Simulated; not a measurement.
# Hg2In4S8, PBE: a self-consistent calculation at fixed positions

Program: an electronic-structure code (development build), plane waves with its own PAW datasets. The cell is strained, with displaced atoms. It was generated, and needn't be a real material.

## Input

Lengths are in Å, energies in eV and positions fractional. Keys for the starting density, mixing and convergence are left out.

```yaml
crystal:
  lattice:
    - [-0.158559, 5.479621, 5.504897]
    - [5.587878, -0.157381, 5.503718]
    - [5.504672, 5.395237, -0.074175]
  atoms:
    - { symbol: Hg, position: [0.015297, 0.992692, 0.00703] }
    - { symbol: Hg, position: [0.244245, 0.284689, 0.223804] }
    - { symbol: In, position: [0.626861, 0.628847, 0.619708] }
    - { symbol: In, position: [0.145683, 0.67235, 0.606044] }
    - { symbol: In, position: [0.650392, 0.648381, 0.07988] }
    - { symbol: In, position: [0.606385, 0.138305, 0.587136] }
    - { symbol: S, position: [0.413287, 0.397434, 0.354629] }
    - { symbol: S, position: [0.427904, 0.878328, 0.830699] }
    - { symbol: S, position: [0.446351, 0.341574, 0.837583] }
    - { symbol: S, position: [0.893711, 0.420247, 0.835455] }
    - { symbol: S, position: [0.881632, 0.362212, 0.442801] }
    - { symbol: S, position: [0.888688, 0.902201, 0.81986] }
    - { symbol: S, position: [0.426049, 0.844108, 0.361146] }
    - { symbol: S, position: [0.870529, 0.869243, 0.429087] }
kpoints:
  mp_grid: { grid: [3, 3, 3], shift: [0.5, 0.0, 0.5] }
magnetization:
  spin_polarized: false
scf:
  occupations: { method: fermi_dirac }
  lower_state_search: "off"
hamiltonian:
  pseudopotentials: { kind: paw }
  xc: pbe
basis:
  ecutwfc: 420
```

## Result

- Free energy: -57239.5411 eV per cell, -4088.5386 eV per atom (its zero depends on the PAW datasets)
- Energy extrapolated to zero smearing: -57239.5361 eV per cell
- Valence electrons: 140
- k-points at the start of the run: 14
- Spin: not polarised

Electrons near each atom are the smooth valence density's integral over a sphere (radii in Å: Hg 1.40, In 1.40, S 1.32). The spheres may overlap, only waves up to 11 Å⁻¹ are summed, and the values aren't ionic charges.

| Atom | Electrons |
|---|---|
| Hg 1 | 18.45 |
| Hg 2 | 18.54 |
| In 3 | 11.44 |
| In 4 | 11.35 |
| In 5 | 11.29 |
| In 6 | 11.53 |
| S 7 | 5.33 |
| S 8 | 5.36 |
| S 9 | 5.28 |
| S 10 | 5.21 |
| S 11 | 5.27 |
| S 12 | 5.28 |
| S 13 | 5.29 |
| S 14 | 5.34 |

Long-wave Fourier components of the smooth valence density, as the integral over the cell of the density times exp(-iG·r), in electrons:

| h k l | d, Å | Re | Im |
|---|---|---|---|
| 1 0 0 | 6.512 | -1.04 | 0.47 |
| 0 1 0 | 6.512 | 0.94 | 2.53 |
| 0 0 1 | 6.384 | -1.83 | 2.47 |
| 1 1 1 | 6.270 | 0.88 | -0.02 |
| 0 1 1 | 5.621 | -3.45 | 1.27 |
| 1 1 0 | 5.541 | 0.59 | 1.80 |
| 1 0 1 | 5.512 | -2.14 | -4.70 |
| 1 -1 0 | 4.024 | 29.8 | -1.27 |
| 1 0 -1 | 3.974 | 31.8 | -2.03 |
| 0 1 -1 | 3.934 | 28.8 | -3.68 |
| 1 2 1 | 3.919 | 28.1 | -11.2 |
| 2 1 1 | 3.881 | 29.5 | 3.23 |
| 1 1 2 | 3.853 | 28.1 | -1.01 |
| 1 -1 -1 | 3.429 | 22.9 | 21.3 |

This state isn't known to be the ground state.
